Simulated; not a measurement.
# O6Se2Ag6N2, r2SCAN: a self-consistent calculation at fixed positions

Program: an electronic-structure code (development build), plane waves with its own PAW datasets. The cell is disordered. It was generated, and needn't be a real material.

## Input

Lengths are in Å, energies in eV and positions fractional. Keys for the starting density, mixing and convergence are left out.

```yaml
crystal:
  lattice:
    - [5.966505, -1.008581, 0.245957]
    - [-0.358004, 6.885234, -0.371421]
    - [-0.269644, 0.037689, 6.344083]
  atoms:
    - { symbol: O, position: [0.239322, 0.468864, 0.632994] }
    - { symbol: O, position: [0.866363, 0.922827, 0.276943] }
    - { symbol: O, position: [0.257793, 0.550846, 0.345688] }
    - { symbol: O, position: [0.078899, 0.176388, 0.278386] }
    - { symbol: O, position: [0.358031, 0.310246, 0.417961] }
    - { symbol: O, position: [0.50772, 0.65101, 0.737366] }
    - { symbol: Se, position: [0.029431, 0.702425, 0.69838] }
    - { symbol: Se, position: [0.163872, 0.941001, 0.041179] }
    - { symbol: Ag, position: [0.632598, 0.958122, 0.964658] }
    - { symbol: Ag, position: [0.852336, 0.396232, 0.966842] }
    - { symbol: Ag, position: [0.695737, 0.578198, 0.370764] }
    - { symbol: Ag, position: [0.347193, 0.362745, 0.024657] }
    - { symbol: Ag, position: [0.081574, 0.114109, 0.65944] }
    - { symbol: Ag, position: [0.528159, 0.953137, 0.494598] }
    - { symbol: "N", position: [0.1004, 0.772132, 0.348452] }
    - { symbol: "N", position: [0.777521, 0.235814, 0.313223] }
kpoints:
  mp_grid: { grid: [3, 3, 3], shift: [0.0, 0.0, 0.5] }
magnetization:
  spin_polarized: false
scf:
  occupations: { method: fermi_dirac }
  lower_state_search: "off"
hamiltonian:
  pseudopotentials: { kind: paw }
  xc: r2scan
basis:
  ecutwfc: 500
```

## Result

- Free energy: -60726.3335 eV per cell, -3795.3958 eV per atom (its zero depends on the PAW datasets)
- Energy extrapolated to zero smearing: -60726.1894 eV per cell
- Valence electrons: 192
- k-points at the start of the run: 14
- Spin: not polarised

Electrons near each atom are the smooth valence density's integral over a sphere (radii in Å: O 0.95, Se 1.40, Ag 1.40, N 1.02). The spheres may overlap, only waves up to 11 Å⁻¹ are summed, and the values aren't ionic charges.

| Atom | Electrons |
|---|---|
| O 1 | 5.28 |
| O 2 | 5.38 |
| O 3 | 5.31 |
| O 4 | 5.33 |
| O 5 | 5.34 |
| O 6 | 5.31 |
| Se 7 | 14.76 |
| Se 8 | 14.76 |
| Ag 9 | 17.82 |
| Ag 10 | 17.84 |
| Ag 11 | 17.81 |
| Ag 12 | 17.82 |
| Ag 13 | 17.84 |
| Ag 14 | 17.76 |
| N 15 | 4.34 |
| N 16 | 4.25 |

Long-wave Fourier components of the smooth valence density, as its integral over the cell times exp(-iG·r), in electrons:

| h k l | d, Å | Re | Im |
|---|---|---|---|
| 0 1 0 | 6.729 | 7.56 | -0.55 |
| 0 0 1 | 6.343 | 3.02 | -0.50 |
| 1 0 0 | 5.908 | 6.72 | -3.75 |
| 1 -1 0 | 5.020 | 13.4 | 1.23 |
| 0 1 -1 | 4.728 | 4.83 | -23.1 |
| 0 1 1 | 4.510 | -4.28 | -11.7 |
| 1 0 -1 | 4.351 | -6.19 | -11.1 |
| 1 0 1 | 4.296 | 13.4 | 14.0 |
| 1 1 0 | 4.023 | -11.1 | -6.22 |
| 1 -1 1 | 3.984 | -13.0 | -12.9 |
| 1 -1 -1 | 3.890 | -1.59 | 5.41 |
| 1 1 -1 | 3.455 | 6.41 | 8.96 |
| 0 2 0 | 3.364 | 29.0 | 15.7 |
| 1 1 1 | 3.342 | 5.50 | -0.26 |

This state isn't known to be the ground state.
